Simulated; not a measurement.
# Rb2, a composed functional: a self-consistent calculation at fixed positions

Program: an electronic-structure code (development build), plane waves with its own PAW datasets. The system is an isolated atom, molecule or cluster in a periodic box.

## Input

Lengths are in Å, energies in eV and positions fractional. Keys for the starting density, mixing and convergence are left out.

```yaml
crystal:
  lattice:
    - [15.345889, 0.0, 0.0]
    - [0.0, 9.33212, 0.0]
    - [0.0, 0.0, 11.518087]
  atoms:
    - { symbol: Rb, position: [0.658379, 0.429623, 0.311044] }
    - { symbol: Rb, position: [0.36382, 0.541444, 0.319946] }
kpoints:
  mp_grid: { grid: [1, 1, 1], shift: [0.0, 0.0, 0.0] }
magnetization:
  spin_polarized: false
scf:
  occupations: { method: fermi_dirac }
  lower_state_search: "off"
hamiltonian:
  pseudopotentials: { kind: paw }
  xc: { exchange: { slater: 0.78, pbe: 0.22 }, correlation: pbe }
basis:
  ecutwfc: 420
```

## Result

- Free energy: -6316.7175 eV per cell, -3158.3587 eV per atom (its zero depends on the PAW datasets)
- Energy extrapolated to zero smearing: -6316.7024 eV per cell
- Valence electrons: 18
- k-points at the start of the run: 1
- Spin: not polarised

Electrons near each atom are the smooth valence density's integral over a sphere (radii in Å: Rb 1.40). The spheres may overlap, only waves up to 11 Å⁻¹ are summed, and the values aren't ionic charges.

| Atom | Electrons |
|---|---|
| Rb 1 | 7.42 |
| Rb 2 | 7.42 |

Long-wave Fourier components of the smooth valence density, as its integral over the cell times exp(-iG·r), in electrons:

| h k l | d, Å | Re | Im |
|---|---|---|---|
| 1 0 0 | 15.346 | -10.6 | 0.74 |
| 0 0 1 | 11.518 | -6.64 | -15.2 |
| 0 1 0 | 9.332 | -14.9 | -1.36 |
| 1 0 1 | 9.212 | 4.68 | 8.96 |
| 1 0 -1 | 9.212 | 3.15 | -8.87 |
| 1 1 0 | 7.973 | 12.9 | 0.27 |
| 1 -1 0 | 7.973 | 4.58 | -0.74 |
| 2 0 0 | 7.673 | -3.75 | 0.53 |
| 0 1 1 | 7.251 | 4.37 | 13.2 |
| 0 1 -1 | 7.251 | 6.82 | -12.4 |
| 1 1 1 | 6.556 | -4.70 | -11.4 |
| 1 1 -1 | 6.556 | -5.00 | 10.8 |
| 1 -1 1 | 6.556 | -2.54 | -3.95 |
| 1 -1 -1 | 6.556 | -0.98 | 3.81 |

This state isn't known to be the ground state.
